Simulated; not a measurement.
# Hg6Sc2, a composed functional: a self-consistent calculation at fixed positions

Program: an electronic-structure code (development build), plane waves with its own PAW datasets. The cell is strained, with displaced atoms. It was generated, and needn't be a real material.

## Input

Lengths are in Å, energies in eV and positions fractional. Keys for the starting density, mixing and convergence are left out.

```yaml
crystal:
  lattice:
    - [6.273293, 0.020002, 0.045679]
    - [-3.119324, 5.388398, -0.100089]
    - [0.034153, -0.066693, 4.728257]
  atoms:
    - { symbol: Hg, position: [0.859952, 0.668742, 0.240218] }
    - { symbol: Hg, position: [0.163517, 0.821214, 0.735796] }
    - { symbol: Hg, position: [0.298325, 0.151362, 0.268232] }
    - { symbol: Hg, position: [0.154629, 0.315352, 0.75715] }
    - { symbol: Hg, position: [0.831028, 0.169543, 0.285277] }
    - { symbol: Hg, position: [0.645065, 0.820272, 0.737752] }
    - { symbol: Sc, position: [0.337812, 0.672462, 0.202681] }
    - { symbol: Sc, position: [0.660369, 0.3311, 0.734985] }
kpoints:
  mp_grid: { grid: [4, 4, 4], shift: [0.5, 0.0, 0.0] }
magnetization:
  spin_polarized: false
scf:
  occupations: { method: fermi_dirac }
  lower_state_search: "off"
hamiltonian:
  pseudopotentials: { kind: paw }
  xc:
    exchange: { pbe: { weight: 1.0, kappa: 0.78, mu: 0.2514 } }
    correlation: { pbe: { weight: 1.0, beta: 0.0889 } }
basis:
  ecutwfc: 420
```

## Result

- Free energy: -87386.4322 eV per cell, -10923.3040 eV per atom (its zero depends on the PAW datasets)
- Energy extrapolated to zero smearing: -87386.3684 eV per cell
- Valence electrons: 142
- k-points at the start of the run: 32
- Spin: not polarised

Electrons near each atom are the smooth valence density's integral over a sphere (radii in Å: Hg 1.40, Sc 1.40). The spheres may overlap, only waves up to 11 Å⁻¹ are summed, and the values aren't ionic charges.

| Atom | Electrons |
|---|---|
| Hg 1 | 18.72 |
| Hg 2 | 18.74 |
| Hg 3 | 18.72 |
| Hg 4 | 18.73 |
| Hg 5 | 18.72 |
| Hg 6 | 18.71 |
| Sc 7 | 9.55 |
| Sc 8 | 9.50 |

Long-wave Fourier components of the smooth valence density, as its integral over the cell times exp(-iG·r), in electrons:

| h k l | d, Å | Re | Im |
|---|---|---|---|
| 1 0 0 | 5.439 | 12.6 | -3.49 |
| 1 -1 0 | 5.408 | 6.06 | 0.21 |
| 0 1 0 | 5.397 | 9.12 | 1.34 |
| 0 0 1 | 4.726 | -4.70 | 0.74 |
| 1 -1 1 | 3.607 | -12.6 | 0.90 |
| 0 1 -1 | 3.607 | 6.67 | 6.39 |
| 1 0 -1 | 3.571 | -11.1 | 1.90 |
| 1 0 1 | 3.565 | 9.41 | -8.34 |
| 1 -1 -1 | 3.512 | 14.0 | 0.93 |
| 0 1 1 | 3.506 | -16.1 | 2.82 |
| 2 -1 0 | 3.136 | -12.6 | -10.2 |
| 1 1 0 | 3.130 | -11.6 | -5.80 |
| 1 -2 0 | 3.112 | -12.5 | 5.15 |
| 2 0 0 | 2.720 | -34.8 | -4.41 |

This state isn't known to be the ground state.
